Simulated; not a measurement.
# Ag6Pr2B4, r2SCAN +U: a self-consistent calculation at fixed positions

Program: an electronic-structure code (development build), plane waves with its own PAW datasets. The cell is a known structure type with other elements put in, at an estimated volume. It was generated, and needn't be a real material.

## Input

Lengths are in Å, energies in eV and positions fractional. Keys for the starting density, mixing and convergence are left out.

```yaml
crystal:
  lattice:
    - [2.90886771, 5.03830106, 0.0]
    - [-5.81773542, 10.07660213, 0.0]
    - [0.0, 0.0, 3.3078315]
  atoms:
    - { symbol: Ag, position: [0.5, 0.25, 0.5] }
    - { symbol: Ag, position: [0.5, 0.75, 0.5] }
    - { symbol: Ag, position: [0.5, 0.0, 0.5] }
    - { symbol: Ag, position: [0.5, 0.5, 0.5] }
    - { symbol: Ag, position: [0.0, 0.25, 0.5] }
    - { symbol: Ag, position: [0.0, 0.75, 0.5] }
    - { symbol: Pr, position: [0.0, 0.0, 0.0] }
    - { symbol: Pr, position: [0.0, 0.5, 0.0] }
    - { symbol: B, position: [0.3333, 0.1667, 0.0] }
    - { symbol: B, position: [0.3333, 0.6667, 0.0] }
    - { symbol: B, position: [0.6666, 0.33335, 0.0] }
    - { symbol: B, position: [0.6666, 0.83335, 0.0] }
kpoints:
  mp_grid: { grid: [4, 2, 5], shift: [0.0, 0.0, 0.0] }
magnetization:
  spin_polarized: true
scf:
  occupations: { method: fermi_dirac, width: 0.0284 }
hamiltonian:
  pseudopotentials: { kind: paw }
  xc: r2scan
  hubbard:
    projectors: all-electron-ortho-atomic
    sites: [{ species: Pr, l: f, u_eff: 3.41 }]
basis:
  ecutwfc: 500
```

## Result

- Free energy: -60141.3303 eV per cell, -5011.7775 eV per atom (its zero depends on the PAW datasets)
- Energy extrapolated to zero smearing: -60141.3238 eV per cell
- Valence electrons: 152
- k-points at the start of the run: 18
- Spin: collinear
- Total spin moment of the cell: about 5.3 μB

Electrons near each atom are the smooth valence density's integral over a sphere (radii in Å: Ag 1.40, Pr 1.40, B 1.15). The spheres may overlap, only waves up to 11 Å⁻¹ are summed, and the values aren't ionic charges. The spin moments are the program's own, from other spheres that don't overlap.

| Atom | Electrons | Spin moment, μB |
|---|---|---|
| Ag 1 | 18.31 | 0.02 |
| Ag 2 | 18.31 | 0.02 |
| Ag 3 | 18.31 | 0.02 |
| Ag 4 | 18.31 | 0.02 |
| Ag 5 | 18.31 | 0.02 |
| Ag 6 | 18.31 | 0.02 |
| Pr 7 | 10.39 | 2.28 |
| Pr 8 | 10.39 | 2.28 |
| B 9 | 2.55 | 0.01 |
| B 10 | 2.55 | 0.01 |
| B 11 | 2.55 | 0.01 |
| B 12 | 2.55 | 0.01 |

Long-wave Fourier components of the smooth valence density, as its integral over the cell times exp(-iG·r), in electrons:

| h k l | d, Å | Re | Im |
|---|---|---|---|
| 0 2 0 | 5.038 | -18.5 | 0.00 |
| 1 0 0 | 5.038 | -18.5 | 0.00 |
| 1 2 0 | 5.038 | -18.5 | 0.00 |
| 0 0 1 | 3.308 | -62.0 | 0.00 |
| 1 -2 0 | 2.909 | -9.23 | 0.00 |
| 1 4 0 | 2.909 | -9.23 | 0.00 |
| 2 2 0 | 2.909 | -9.23 | 0.00 |
| 0 2 1 | 2.765 | 31.1 | 0.00 |
| 0 2 -1 | 2.765 | 31.1 | 0.00 |
| 1 0 1 | 2.765 | 31.1 | 0.00 |
| 1 0 -1 | 2.765 | 31.1 | 0.00 |
| 1 2 1 | 2.765 | 31.1 | 0.00 |
| 1 2 -1 | 2.765 | 31.1 | 0.00 |
| 0 4 0 | 2.519 | 71.7 | 0.00 |

This state isn't known to be the ground state. An open f shell has many self-consistent states, and a run often ends in a higher one.
